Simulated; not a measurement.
# Sn12O24, PBE +U: a self-consistent calculation at fixed positions

Program: an electronic-structure code (development build), plane waves with its own PAW datasets. The cell is a crystal's, with a point defect. It was generated, and needn't be a real material.

## Input

Lengths are in Å, energies in eV and positions fractional. Keys for the starting density, mixing and convergence are left out.

```yaml
crystal:
  lattice:
    - [4.77352774, 4.77352774, 0.0]
    - [-4.77352774, 4.77352774, 0.0]
    - [0.0, 0.0, 9.45158493]
  atoms:
    - { symbol: Sn, position: [0.0, 0.006323888, 0.005377456] }
    - { symbol: Sn, position: [0.0, 0.0, 0.333333333] }
    - { symbol: Sn, position: [0.0, 0.006323888, 0.661289211] }
    - { symbol: Sn, position: [0.5, 0.5, 0.0] }
    - { symbol: Sn, position: [0.5, 0.5, 0.333333333] }
    - { symbol: Sn, position: [0.5, 0.5, 0.666666667] }
    - { symbol: Sn, position: [0.5, 0.0, 0.166666667] }
    - { symbol: Sn, position: [0.5, 0.0, 0.5] }
    - { symbol: Sn, position: [0.5, 0.0, 0.833333333] }
    - { symbol: Sn, position: [0.0, 0.5, 0.166666667] }
    - { symbol: Sn, position: [0.0, 0.5, 0.5] }
    - { symbol: Sn, position: [0.0, 0.490167669, 0.833333333] }
    - { symbol: O, position: [0.304, 0.0, 0.0] }
    - { symbol: O, position: [0.304, 0.0, 0.333333333] }
    - { symbol: O, position: [0.304, 0.0, 0.666666667] }
    - { symbol: O, position: [0.804, 0.5, 0.0] }
    - { symbol: O, position: [0.804, 0.5, 0.333333333] }
    - { symbol: O, position: [0.804, 0.5, 0.666666667] }
    - { symbol: O, position: [0.696, 0.0, 0.0] }
    - { symbol: O, position: [0.696, 0.0, 0.333333333] }
    - { symbol: O, position: [0.696, 0.0, 0.666666667] }
    - { symbol: O, position: [0.196, 0.5, 0.0] }
    - { symbol: O, position: [0.196, 0.5, 0.333333333] }
    - { symbol: O, position: [0.196, 0.5, 0.666666667] }
    - { symbol: O, position: [0.5, 0.696, 0.166666667] }
    - { symbol: O, position: [0.5, 0.696, 0.5] }
    - { symbol: O, position: [0.5, 0.696, 0.833333333] }
    - { symbol: O, position: [0.0, 0.196, 0.166666667] }
    - { symbol: O, position: [0.0, 0.196, 0.5] }
    - { symbol: O, position: [0.0, 0.196, 0.833333333] }
    - { symbol: O, position: [0.5, 0.304, 0.166666667] }
    - { symbol: O, position: [0.5, 0.304, 0.5] }
    - { symbol: O, position: [0.5, 0.304, 0.833333333] }
    - { symbol: O, position: [0.0, 0.804, 0.166666667] }
    - { symbol: O, position: [0.0, 0.804, 0.5] }
    - { symbol: O, position: [0.0, 0.804, 0.833333333], spin: -0.44 }
kpoints:
  mp_grid: { grid: [3, 3, 2], shift: [0.0, 0.0, 0.5] }
magnetization:
  spin_polarized: true
scf:
  occupations: { method: fermi_dirac }
  lower_state_search: "off"
hamiltonian:
  pseudopotentials: { kind: paw }
  xc: pbe
  hubbard:
    projectors: all-electron-ortho-atomic
    sites: [{ species: O, l: p, u_eff: 5.87 }]
basis:
  ecutwfc: 420
total_charge: 1
```

## Result

- Free energy: -85864.0653 eV per cell, -2385.1129 eV per atom (its zero depends on the PAW datasets)
- Valence electrons: 311
- Spin: collinear

Electrons near each atom are the smooth valence density's integral over a sphere (radii in Å: Sn 1.40, O 0.95). The spheres may overlap, only waves up to 11 Å⁻¹ are summed, and the values aren't ionic charges. The spin moments are the program's own, from other spheres that don't overlap.

| Atom | Electrons | Spin moment, μB |
|---|---|---|
| Sn 1 | 12.65 | 0.00 |
| Sn 2 | 12.63 | 0.00 |
| Sn 3 | 12.65 | 0.00 |
| Sn 4 | 12.63 | 0.00 |
| Sn 5 | 12.62 | 0.00 |
| Sn 6 | 12.63 | 0.00 |
| Sn 7 | 12.62 | 0.00 |
| Sn 8 | 12.62 | 0.00 |
| Sn 9 | 12.63 | 0.00 |
| Sn 10 | 12.62 | 0.00 |
| Sn 11 | 12.62 | 0.00 |
| Sn 12 | 12.66 | 0.00 |
| O 13 | 5.85 | -0.01 |
| O 14 | 5.85 | 0.00 |
| O 15 | 5.85 | -0.01 |
| O 16 | 5.85 | -0.01 |
| O 17 | 5.85 | 0.00 |
| O 18 | 5.85 | -0.01 |
| O 19 | 5.85 | -0.01 |
| O 20 | 5.85 | 0.00 |
| O 21 | 5.85 | -0.01 |
| O 22 | 5.85 | -0.01 |
| O 23 | 5.85 | 0.00 |
| O 24 | 5.85 | -0.01 |
| O 25 | 5.85 | 0.00 |
| O 26 | 5.85 | 0.00 |
| O 27 | 5.85 | 0.00 |
| O 28 | 5.87 | 0.00 |
| O 29 | 5.87 | 0.00 |
| O 30 | 5.86 | 0.00 |
| O 31 | 5.85 | 0.00 |
| O 32 | 5.85 | 0.00 |
| O 33 | 5.85 | 0.00 |
| O 34 | 5.85 | 0.00 |
| O 35 | 5.85 | 0.00 |
| O 36 | 5.55 | -0.82 |

Long-wave Fourier components of the smooth valence density, as its integral over the cell times exp(-iG·r), in electrons:

| h k l | d, Å | Re | Im |
|---|---|---|---|
| 0 0 1 | 9.452 | -0.50 | -0.87 |
| 0 1 0 | 6.751 | -0.12 | -1.90 |
| 1 0 0 | 6.751 | -0.31 | 0.00 |
| 0 1 1 | 5.493 | 0.83 | -1.36 |
| 0 1 -1 | 5.493 | -1.59 | -0.04 |
| 1 0 1 | 5.493 | -0.47 | -0.82 |
| 1 0 -1 | 5.493 | -0.47 | 0.82 |
| 1 1 0 | 4.774 | -0.09 | -1.74 |
| 1 -1 0 | 4.774 | -0.09 | 1.74 |
| 0 0 2 | 4.726 | 0.76 | -1.31 |
| 1 1 1 | 4.261 | 0.76 | -1.22 |
| 1 1 -1 | 4.261 | -1.43 | -0.05 |
| 1 -1 1 | 4.261 | -1.43 | 0.05 |
| 1 -1 -1 | 4.261 | 0.76 | 1.22 |

This state isn't known to be the ground state.
